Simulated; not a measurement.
# Cl4Ir, a composed functional: a self-consistent calculation at fixed positions

Program: an electronic-structure code (development build), plane waves with its own PAW datasets. The cell is a known structure type with other elements put in, then strained and with its atoms displaced. It was generated, and needn't be a real material.

## Input

Lengths are in Å, energies in eV and positions fractional. Keys for the starting density, mixing and convergence are left out.

```yaml
crystal:
  lattice:
    - [3.905547, 4.1101, 0.000606]
    - [3.904588, -4.109186, -0.001344]
    - [0.000331, -0.000833, -3.562752]
  atoms:
    - { symbol: Cl, position: [0.198551, 0.806508, 0.611977] }
    - { symbol: Cl, position: [0.792193, 0.164805, 0.449855] }
    - { symbol: Ir, position: [0.021533, 0.023106, 0.008788] }
    - { symbol: Cl, position: [0.296174, 0.253813, 0.995584] }
    - { symbol: Cl, position: [0.685418, 0.756813, 0.089195] }
kpoints:
  mp_grid: { grid: [3, 3, 5], shift: [0.5, 0.5, 0.0] }
magnetization:
  spin_polarized: false
scf:
  occupations: { method: gaussian, width: 0.1192 }
  lower_state_search: "off"
hamiltonian:
  pseudopotentials: { kind: paw }
  xc: { exchange: r2scan, correlation: pbe }
basis:
  ecutwfc: 500
```

## Result

- Free energy: -16281.6195 eV per cell, -3256.3239 eV per atom (its zero depends on the PAW datasets)
- Energy extrapolated to zero smearing: -16281.5942 eV per cell
- Valence electrons: 45
- k-points at the start of the run: 23
- Spin: not polarised

Electrons near each atom are the smooth valence density's integral over a sphere (radii in Å: Cl 1.28, Ir 1.40). The spheres may overlap, only waves up to 11 Å⁻¹ are summed, and the values aren't ionic charges.

| Atom | Electrons |
|---|---|
| Cl 1 | 6.36 |
| Cl 2 | 6.34 |
| Ir 3 | 16.51 |
| Cl 4 | 6.62 |
| Cl 5 | 6.23 |

Long-wave Fourier components of the smooth valence density, as its integral over the cell times exp(-iG·r), in electrons:

| h k l | d, Å | Re | Im |
|---|---|---|---|
| 1 0 0 | 5.662 | 13.5 | -1.95 |
| 0 1 0 | 5.661 | 19.0 | -1.52 |
| 1 -1 0 | 4.110 | 14.4 | 1.36 |
| 1 1 0 | 3.905 | 11.6 | -2.58 |
| 0 0 1 | 3.563 | 11.9 | -1.30 |
| 0 1 1 | 3.016 | 6.03 | -1.98 |
| 1 0 -1 | 3.016 | 1.01 | -3.25 |
| 1 0 1 | 3.015 | 10.8 | -2.06 |
| 0 1 -1 | 3.015 | 8.43 | -1.20 |
| 2 0 0 | 2.831 | -1.12 | -3.37 |
| 0 2 0 | 2.830 | -1.28 | -2.90 |
| 1 -1 -1 | 2.693 | 15.0 | 2.44 |
| 1 -1 1 | 2.691 | 20.1 | -2.83 |
| 1 1 1 | 2.632 | -1.78 | -1.15 |

This state isn't known to be the ground state.
